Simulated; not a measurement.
# Cu2S2I2O2, PBE: a self-consistent calculation at fixed positions

Program: an electronic-structure code (development build), plane waves with its own PAW datasets. The cell is a known structure type with other elements put in, then strained and with its atoms displaced. It was generated, and needn't be a real material.

## Input

Lengths are in Å, energies in eV and positions fractional. Keys for the starting density, mixing and convergence are left out.

```yaml
crystal:
  lattice:
    - [4.455721, 0.039616, -0.045631]
    - [0.039616, 4.602608, -0.018281]
    - [-0.103215, -0.041352, 10.069343]
  atoms:
    - { symbol: Cu, position: [0.785194, 0.240125, 0.470287] }
    - { symbol: Cu, position: [0.288027, 0.809054, 0.500818] }
    - { symbol: S, position: [0.230134, 0.262368, 0.327442] }
    - { symbol: S, position: [0.70471, 0.763349, 0.654086] }
    - { symbol: I, position: [0.280011, 0.788607, 0.006283] }
    - { symbol: I, position: [0.781752, 0.236989, 0.962483] }
    - { symbol: O, position: [0.171373, 0.259759, 0.938861] }
    - { symbol: O, position: [0.79099, 0.750968, 0.074227] }
kpoints:
  mp_grid: { grid: [4, 4, 2], shift: [0.5, 0.0, 0.5] }
magnetization:
  spin_polarized: true
  magnetic_field: -74.01
scf:
  occupations: { method: fermi_dirac }
hamiltonian:
  pseudopotentials: { kind: paw }
  xc: pbe
basis:
  ecutwfc: 420
```

## Result

- Free energy: -31204.2794 eV per cell, -3900.5349 eV per atom (its zero depends on the PAW datasets)
- Energy extrapolated to zero smearing: -31204.1375 eV per cell
- Valence electrons: 96
- k-points at the start of the run: 16
- Spin: collinear
- Total spin moment of the cell: about -0.8 μB

Electrons near each atom are the smooth valence density's integral over a sphere (radii in Å: Cu 1.40, S 1.32, I 1.40, O 0.95). The spheres may overlap, only waves up to 11 Å⁻¹ are summed, and the values aren't ionic charges. The spin moments are the program's own, from other spheres that don't overlap.

| Atom | Electrons | Spin moment, μB |
|---|---|---|
| Cu 1 | 17.92 | -0.14 |
| Cu 2 | 17.97 | -0.15 |
| S 3 | 4.98 | -0.17 |
| S 4 | 4.99 | -0.19 |
| I 5 | 14.94 | -0.01 |
| I 6 | 15.46 | 0.00 |
| O 7 | 5.76 | 0.00 |
| O 8 | 5.41 | 0.00 |

Long-wave Fourier components of the smooth valence density, as its integral over the cell times exp(-iG·r), in electrons:

| h k l | d, Å | Re | Im |
|---|---|---|---|
| 0 0 1 | 10.068 | -0.18 | -1.02 |
| 0 0 2 | 5.034 | 61.3 | 9.99 |
| 0 1 0 | 4.602 | 11.0 | -1.35 |
| 1 0 0 | 4.455 | 2.93 | 0.37 |
| 0 1 -1 | 4.198 | -1.09 | -0.05 |
| 0 1 1 | 4.173 | -5.34 | 0.68 |
| 1 0 -1 | 4.105 | 6.89 | 0.85 |
| 1 0 1 | 4.043 | 1.44 | -1.25 |
| 0 1 -2 | 3.410 | -14.4 | 1.17 |
| 0 1 2 | 3.383 | 33.6 | 0.78 |
| 1 0 -2 | 3.370 | 1.19 | -5.84 |
| 0 0 3 | 3.356 | -0.40 | -1.32 |
| 1 0 2 | 3.303 | 2.16 | 2.28 |
| 1 1 0 | 3.229 | 32.9 | -18.0 |

This state isn't known to be the ground state.
